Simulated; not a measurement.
# CoNb2O6, a composed functional: a self-consistent calculation at fixed positions

Program: an electronic-structure code (development build), plane waves with its own PAW datasets. The cell is a known structure type with other elements put in, at an estimated volume. It was generated, and needn't be a real material.

## Input

Lengths are in Å, energies in eV and positions fractional. Keys for the starting density, mixing and convergence are left out.

```yaml
crystal:
  lattice:
    - [0.0, 3.648144, 0.0]
    - [4.812887, -1.824072, 0.0]
    - [2.53105, 0.0, -6.409033]
  atoms:
    - { symbol: Co, position: [0.0, 0.0, 0.0] }
    - { symbol: Nb, position: [0.8148, 0.6126, 0.6554] }
    - { symbol: Nb, position: [0.2022, 0.3874, 0.3446] }
    - { symbol: O, position: [0.673, 0.308, 0.89] }
    - { symbol: O, position: [0.365, 0.692, 0.11] }
    - { symbol: O, position: [0.978, 0.93, 0.723] }
    - { symbol: O, position: [0.048, 0.07, 0.277] }
    - { symbol: O, position: [0.708, 0.384, 0.436] }
    - { symbol: O, position: [0.324, 0.616, 0.564] }
kpoints:
  mp_grid: { grid: [3, 2, 2], shift: [0, 0, 0] }
magnetization:
  spin_polarized: false
scf:
  occupations: { method: fermi_dirac, width: 0.1484 }
hamiltonian:
  pseudopotentials: { kind: paw }
  xc: { exchange: pbe, correlation: pbe, exx: { coeff: 0.263 } }
basis:
  ecutwfc: 420
```

## Result

The hybrid ran on the mesh above. Its free energy and density were then corrected to a 5×4×3 mesh, by adding the change that a PBE run showed between the two meshes.

- Free energy: -17639.5219 eV per cell, -1959.9469 eV per atom (its zero depends on the PAW datasets)
- Valence electrons: 79
- k-points at the start of the run: 8
- Spin: not polarised

Electrons near each atom are the smooth valence density's integral over a sphere (radii in Å: Co 1.39, Nb 1.40, O 0.95). The spheres may overlap, only waves up to 11 Å⁻¹ are summed, and the values aren't ionic charges.

| Atom | Electrons |
|---|---|
| Co 1 | 16.09 |
| Nb 2 | 12.81 |
| Nb 3 | 12.81 |
| O 4 | 5.80 |
| O 5 | 5.80 |
| O 6 | 5.84 |
| O 7 | 5.84 |
| O 8 | 5.93 |
| O 9 | 5.93 |

Long-wave Fourier components of the smooth valence density, as its integral over the cell times exp(-iG·r), in electrons:

| h k l | d, Å | Re | Im |
|---|---|---|---|
| 0 0 1 | 6.409 | -0.07 | 0.00 |
| 0 1 1 | 4.534 | 14.2 | 0.00 |
| 0 1 0 | 4.476 | -1.47 | 0.00 |
| 1 0 0 | 3.378 | 18.7 | -0.03 |
| 1 -1 0 | 3.378 | 18.7 | -0.03 |
| 0 1 2 | 3.226 | 26.4 | 0.00 |
| 0 0 2 | 3.204 | 6.90 | 0.00 |
| 1 0 1 | 3.176 | -6.80 | 1.44 |
| 1 -1 -1 | 3.176 | -6.80 | 1.44 |
| 0 1 -1 | 3.165 | 29.4 | 0.00 |
| 1 0 -1 | 2.831 | 20.3 | -0.50 |
| 1 -1 1 | 2.831 | 20.3 | -0.50 |
| 1 0 2 | 2.505 | -1.80 | 1.74 |
| 1 -1 -2 | 2.505 | -1.80 | 1.74 |

This state isn't known to be the ground state.
